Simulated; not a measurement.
# TbC2, a composed functional +U: a self-consistent calculation at fixed positions

Program: an electronic-structure code (development build), plane waves with its own PAW datasets. The cell is a known structure type with other elements put in, at an estimated volume. It was generated, and needn't be a real material.

## Input

Lengths are in Å, energies in eV and positions fractional. Keys for the starting density, mixing and convergence are left out.

```yaml
crystal:
  lattice:
    - [0.0, 2.643734, 2.643734]
    - [2.643734, 0.0, 2.643734]
    - [2.643734, 2.643734, 0.0]
  atoms:
    - { symbol: Tb, position: [0.0, 0.0, 0.0] }
    - { symbol: C, position: [0.25, 0.25, 0.25] }
    - { symbol: C, position: [0.75, 0.75, 0.75] }
kpoints:
  mp_grid: { grid: [6, 6, 6], shift: [0.0, 0.0, 0.0] }
magnetization:
  spin_polarized: false
scf:
  occupations: { method: fermi_dirac }
hamiltonian:
  pseudopotentials: { kind: paw }
  xc:
    exchange: { pbe: { weight: 1.0, kappa: 0.772, mu: 0.1468 } }
    correlation: pbesol
  hubbard:
    projectors: all-electron-ortho-atomic
    sites: [{ species: C, l: p, u_eff: 4.86 }]
basis:
  ecutwfc: 420
```

## Result

- Free energy: -10346.6295 eV per cell, -3448.8765 eV per atom (its zero depends on the PAW datasets)
- Energy extrapolated to zero smearing: -10346.4022 eV per cell
- Valence electrons: 27
- k-points at the start of the run: 16
- Spin: not polarised

Electrons near each atom are the smooth valence density's integral over a sphere (radii in Å: Tb 1.40, C 1.06). The spheres may overlap, only waves up to 11 Å⁻¹ are summed, and the values aren't ionic charges.

| Atom | Electrons |
|---|---|
| Tb 1 | 17.61 |
| C 2 | 3.50 |
| C 3 | 3.50 |

Eigenvalues of the Hubbard occupation matrices (for one spin):

- C 2 2p: 0.42 0.42 0.42
- C 3 2p: 0.42 0.42 0.42

Long-wave Fourier components of the smooth valence density, as its integral over the cell times exp(-iG·r), in electrons:

| h k l | d, Å | Re | Im |
|---|---|---|---|
| 0 0 1 | 3.053 | 11.8 | 0.00 |
| 0 1 0 | 3.053 | 11.8 | 0.00 |
| 1 0 0 | 3.053 | 11.8 | 0.00 |
| 1 1 1 | 3.053 | 11.8 | 0.00 |
| 0 1 1 | 2.644 | 6.57 | 0.00 |
| 1 0 1 | 2.644 | 6.57 | 0.00 |
| 1 1 0 | 2.644 | 6.57 | 0.00 |
| 0 1 -1 | 1.869 | 8.73 | 0.00 |
| 1 0 -1 | 1.869 | 8.73 | 0.00 |
| 1 1 2 | 1.869 | 8.73 | 0.00 |
| 1 2 1 | 1.869 | 8.73 | 0.00 |
| 1 -1 0 | 1.869 | 8.73 | 0.00 |
| 2 1 1 | 1.869 | 8.73 | 0.00 |
| 0 1 2 | 1.594 | 5.17 | 0.00 |

This state isn't known to be the ground state.
